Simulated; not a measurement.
# Pb5Ge5S20Li10, a composed functional: a self-consistent calculation at fixed positions

Program: an electronic-structure code (development build), plane waves with its own PAW datasets. The cell is a slab in vacuum. It was generated, and needn't be a real material.

## Input

Lengths are in Å, energies in eV and positions fractional. Keys for the starting density, mixing and convergence are left out.

```yaml
crystal:
  lattice:
    - [6.124078, 0.0, 0.0]
    - [-1.047726, -5.991831, 0.0]
    - [0.0, 0.0, 30.556465]
  atoms:
    - { symbol: Pb, position: [0.605195, 0.588539, 0.124274] }
    - { symbol: Pb, position: [0.107688, 0.08011, 0.278017] }
    - { symbol: Pb, position: [0.610505, 0.571468, 0.427482] }
    - { symbol: Pb, position: [0.118153, 0.061443, 0.586814] }
    - { symbol: Pb, position: [0.621555, 0.53542, 0.733386] }
    - { symbol: Ge, position: [0.099389, 0.089666, 0.124016] }
    - { symbol: Ge, position: [0.611336, 0.578764, 0.278506] }
    - { symbol: Ge, position: [0.129292, 0.068343, 0.428815] }
    - { symbol: Ge, position: [0.610982, 0.569938, 0.582606] }
    - { symbol: Ge, position: [0.124859, 0.030156, 0.737785] }
    - { symbol: S, position: [0.273849, 0.249714, 0.062947] }
    - { symbol: S, position: [0.771997, 0.754982, 0.215827] }
    - { symbol: S, position: [0.266314, 0.232229, 0.369031] }
    - { symbol: S, position: [0.773571, 0.717683, 0.523826] }
    - { symbol: S, position: [0.275132, 0.220406, 0.67728] }
    - { symbol: S, position: [0.730541, 0.128187, 0.120809] }
    - { symbol: S, position: [0.25324, 0.617352, 0.274838] }
    - { symbol: S, position: [0.760565, 0.098731, 0.430429] }
    - { symbol: S, position: [0.273843, 0.597167, 0.582106] }
    - { symbol: S, position: [0.76082, 0.08813, 0.737258] }
    - { symbol: S, position: [0.765381, 0.740451, 0.03052] }
    - { symbol: S, position: [0.262254, 0.238346, 0.186772] }
    - { symbol: S, position: [0.781512, 0.733554, 0.338583] }
    - { symbol: S, position: [0.271225, 0.214978, 0.487923] }
    - { symbol: S, position: [0.790005, 0.712906, 0.643851] }
    - { symbol: S, position: [0.150323, 0.732705, 0.121291] }
    - { symbol: S, position: [0.641595, 0.224651, 0.278714] }
    - { symbol: S, position: [0.163441, 0.724596, 0.430393] }
    - { symbol: S, position: [0.652003, 0.194688, 0.585733] }
    - { symbol: S, position: [0.15263, 0.684199, 0.740567] }
    - { symbol: Li, position: [0.097847, 0.597596, 0.045597] }
    - { symbol: Li, position: [0.607809, 0.084323, 0.194655] }
    - { symbol: Li, position: [0.112074, 0.569844, 0.352397] }
    - { symbol: Li, position: [0.626938, 0.061572, 0.507517] }
    - { symbol: Li, position: [0.134165, 0.558295, 0.662149] }
    - { symbol: Li, position: [0.59305, 0.093937, 0.04301] }
    - { symbol: Li, position: [0.105291, 0.606534, 0.199934] }
    - { symbol: Li, position: [0.606768, 0.070125, 0.354451] }
    - { symbol: Li, position: [0.12475, 0.557301, 0.508224] }
    - { symbol: Li, position: [0.616213, 0.057401, 0.661104] }
kpoints:
  mp_grid: { grid: [3, 3, 1], shift: [0.0, 0.5, 0.0] }
magnetization:
  spin_polarized: false
scf:
  occupations: { method: fermi_dirac, width: 0.0298 }
  lower_state_search: "off"
hamiltonian:
  pseudopotentials: { kind: paw }
  xc: { exchange: { rpw86: 0.76, rpbe: 0.24 }, correlation: pbe }
basis:
  ecutwfc: 420
```

## Result

- Free energy: -101834.6605 eV per cell, -2545.8665 eV per atom (its zero depends on the PAW datasets)
- Energy extrapolated to zero smearing: -101834.6293 eV per cell
- Valence electrons: 290
- k-points at the start of the run: 5
- Spin: not polarised

Electrons near each atom are the smooth valence density's integral over a sphere (radii in Å: Pb 1.40, Ge 1.40, S 1.32, Li 1.40). The spheres may overlap, only waves up to 11 Å⁻¹ are summed, and the values aren't ionic charges.

| Atom | Electrons |
|---|---|
| Pb 1 | 11.75 |
| Pb 2 | 11.75 |
| Pb 3 | 11.75 |
| Pb 4 | 11.75 |
| Pb 5 | 11.73 |
| Ge 6 | 13.17 |
| Ge 7 | 13.29 |
| Ge 8 | 13.57 |
| Ge 9 | 13.44 |
| Ge 10 | 13.08 |
| S 11 | 5.29 |
| S 12 | 5.32 |
| S 13 | 5.42 |
| S 14 | 5.39 |
| S 15 | 5.33 |
| S 16 | 5.31 |
| S 17 | 5.35 |
| S 18 | 5.33 |
| S 19 | 5.47 |
| S 20 | 5.25 |
| S 21 | 5.08 |
| S 22 | 5.32 |
| S 23 | 5.37 |
| S 24 | 5.43 |
| S 25 | 5.34 |
| S 26 | 5.34 |
| S 27 | 5.37 |
| S 28 | 5.43 |
| S 29 | 5.31 |
| S 30 | 5.35 |
| Li 31 | 2.63 |
| Li 32 | 2.77 |
| Li 33 | 2.77 |
| Li 34 | 2.72 |
| Li 35 | 2.74 |
| Li 36 | 2.58 |
| Li 37 | 2.74 |
| Li 38 | 2.75 |
| Li 39 | 2.72 |
| Li 40 | 2.75 |

Long-wave Fourier components of the smooth valence density, as its integral over the cell times exp(-iG·r), in electrons:

| h k l | d, Å | Re | Im |
|---|---|---|---|
| 0 0 1 | 30.556 | -67.3 | -44.8 |
| 0 0 2 | 15.278 | -25.1 | -55.5 |
| 0 0 3 | 10.185 | 7.33 | -35.5 |
| 0 0 4 | 7.639 | 2.03 | -6.08 |
| 0 0 5 | 6.111 | -14.8 | 11.1 |
| 1 0 0 | 6.032 | 2.03 | -1.42 |
| 0 1 0 | 5.992 | 4.77 | 2.95 |
| 1 0 1 | 5.918 | 3.58 | 2.74 |
| 1 0 -1 | 5.918 | 4.46 | -0.49 |
| 0 1 1 | 5.880 | 0.72 | 0.21 |
| 0 1 -1 | 5.880 | 3.85 | -1.38 |
| 1 0 2 | 5.611 | -0.11 | 1.07 |
| 1 0 -2 | 5.611 | -3.12 | -1.07 |
| 0 1 2 | 5.578 | 0.26 | 0.84 |

This state isn't known to be the ground state.
